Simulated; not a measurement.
# CrCaF6, PBE +U: a self-consistent calculation at fixed positions

Program: an electronic-structure code (development build), plane waves with its own PAW datasets. The cell is strained, with displaced atoms. It was generated, and needn't be a real material.

## Input

Lengths are in Å, energies in eV and positions fractional. Keys for the starting density, mixing and convergence are left out.

```yaml
crystal:
  lattice:
    - [2.633612, 4.583675, 0.0236]
    - [-2.585815, 4.556079, 0.023973]
    - [-0.016262, -3.022301, 4.666579]
  atoms:
    - { symbol: Cr, position: [0.977355, 0.018522, 0.998509] }
    - { symbol: Ca, position: [0.49874, 0.495461, 0.503145] }
    - { symbol: F, position: [0.232902, 0.633961, 0.779373] }
    - { symbol: F, position: [0.932866, 0.223328, 0.77088] }
    - { symbol: F, position: [0.653995, 0.915441, 0.781732] }
    - { symbol: F, position: [0.761874, 0.37783, 0.219739] }
    - { symbol: F, position: [0.088104, 0.779413, 0.22293] }
    - { symbol: F, position: [0.383174, 0.071982, 0.244223] }
kpoints:
  mp_grid: { grid: [4, 4, 4], shift: [0.0, 0.0, 0.0] }
magnetization:
  spin_polarized: true
scf:
  occupations: { method: fermi_dirac }
hamiltonian:
  pseudopotentials: { kind: paw }
  xc: pbe
  hubbard:
    projectors: all-electron-ortho-atomic
    sites:
      - { species: Cr, l: d, u_eff: 5.46 }
      - { species: F, l: p, u_eff: 0.0 }
    v: [{ species: [Cr, F], l: [d, p], v: 1.35, r_cut: 2.1 }]
basis:
  ecutwfc: 420
```

## Result

- Free energy: -10049.5989 eV per cell, -1256.1999 eV per atom (its zero depends on the PAW datasets)
- Energy extrapolated to zero smearing: -10049.5989 eV per cell
- Valence electrons: 66
- k-points at the start of the run: 36
- Spin: collinear
- Total spin moment of the cell: about 2.0 μB

Electrons near each atom are the smooth valence density's integral over a sphere (radii in Å: Cr 1.40, Ca 1.40, F 0.96). The spheres may overlap, only waves up to 11 Å⁻¹ are summed, and the values aren't ionic charges. The spin moments are the program's own, from other spheres that don't overlap.

| Atom | Electrons | Spin moment, μB |
|---|---|---|
| Cr 1 | 14.62 | 1.59 |
| Ca 2 | 8.60 | 0.00 |
| F 3 | 6.70 | -0.01 |
| F 4 | 6.71 | 0.00 |
| F 5 | 6.74 | 0.00 |
| F 6 | 6.72 | 0.01 |
| F 7 | 6.71 | 0.00 |
| F 8 | 6.69 | -0.02 |

Long-wave Fourier components of the smooth valence density, as its integral over the cell times exp(-iG·r), in electrons:

| h k l | d, Å | Re | Im |
|---|---|---|---|
| 0 0 1 | 4.682 | 9.63 | 0.14 |
| 1 0 0 | 4.337 | 7.64 | 1.64 |
| 1 1 -1 | 4.332 | 9.03 | 0.27 |
| 0 1 0 | 4.302 | 8.20 | -0.71 |
| 1 1 0 | 3.849 | 21.0 | 0.70 |
| 1 0 -1 | 3.812 | 20.4 | 0.44 |
| 0 1 -1 | 3.787 | 19.1 | 0.00 |
| 1 0 1 | 2.787 | 12.4 | 3.37 |
| 0 1 1 | 2.778 | 11.8 | -0.34 |
| 1 1 -2 | 2.771 | 12.2 | 2.42 |
| 2 1 -1 | 2.643 | -2.61 | 3.12 |
| 1 2 -1 | 2.619 | -0.06 | 0.50 |
| 1 -1 0 | 2.610 | -0.23 | 2.09 |
| 1 1 1 | 2.404 | 1.24 | 0.57 |

This state isn't known to be the ground state.
